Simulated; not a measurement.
# O4IPrBi2, PBE: a self-consistent calculation at fixed positions

Program: an electronic-structure code (development build), plane waves with its own PAW datasets. The cell matches entry 1526535 of the Crystallography Open Database, at 1.037 times its volume per atom.

## Input

Lengths are in Å, energies in eV and positions fractional. Keys for the starting density, mixing and convergence are left out.

```yaml
crystal:
  lattice:
    - [4.017809, 0.0, 0.0]
    - [0.0, 4.017809, 0.0]
    - [0.0, 0.0, 9.737291]
  atoms:
    - { symbol: O, position: [0.5, 0.0, 0.85] }
    - { symbol: O, position: [0.0, 0.5, 0.85] }
    - { symbol: O, position: [0.5, 0.0, 0.15] }
    - { symbol: O, position: [0.0, 0.5, 0.15] }
    - { symbol: I, position: [0.0, 0.0, 0.5] }
    - { symbol: Pr, position: [0.0, 0.0, 0.0] }
    - { symbol: Bi, position: [0.5, 0.5, 0.7365] }
    - { symbol: Bi, position: [0.5, 0.5, 0.2635] }
kpoints:
  mp_grid: { grid: [5, 5, 2], shift: [0.0, 0.0, 0.0] }
magnetization:
  spin_polarized: false
scf:
  occupations: { method: fermi_dirac }
  lower_state_search: "off"
hamiltonian:
  pseudopotentials: { kind: paw }
  xc: pbe
basis:
  ecutwfc: 420
```

## Result

- Free energy: -41514.6771 eV per cell, -5189.3346 eV per atom (its zero depends on the PAW datasets)
- Energy extrapolated to zero smearing: -41514.4266 eV per cell
- Valence electrons: 84
- k-points at the start of the run: 12
- Spin: not polarised

Electrons near each atom are the smooth valence density's integral over a sphere (radii in Å: O 0.95, I 1.40, Pr 1.40, Bi 1.40). The spheres may overlap, only waves up to 11 Å⁻¹ are summed, and the values aren't ionic charges.

| Atom | Electrons |
|---|---|
| O 1 | 5.64 |
| O 2 | 5.64 |
| O 3 | 5.64 |
| O 4 | 5.64 |
| I 5 | 15.11 |
| Pr 6 | 10.37 |
| Bi 7 | 12.64 |
| Bi 8 | 12.64 |

Long-wave Fourier components of the smooth valence density, as its integral over the cell times exp(-iG·r), in electrons:

| h k l | d, Å | Re | Im |
|---|---|---|---|
| 0 0 1 | 9.737 | 7.16 | 0.00 |
| 0 0 2 | 4.869 | -6.15 | 0.00 |
| 0 1 0 | 4.018 | 0.34 | 0.00 |
| 1 0 0 | 4.018 | 0.34 | 0.00 |
| 0 1 1 | 3.714 | -2.92 | 0.00 |
| 0 1 -1 | 3.714 | -2.92 | 0.00 |
| 1 0 1 | 3.714 | -2.92 | 0.00 |
| 1 0 -1 | 3.714 | -2.92 | 0.00 |
| 0 0 3 | 3.246 | -18.3 | 0.00 |
| 0 1 2 | 3.099 | 32.2 | 0.00 |
| 0 1 -2 | 3.099 | 32.2 | 0.00 |
| 1 0 2 | 3.099 | 32.2 | 0.00 |
| 1 0 -2 | 3.099 | 32.2 | 0.00 |
| 1 1 0 | 2.841 | 12.1 | 0.00 |

This state isn't known to be the ground state.
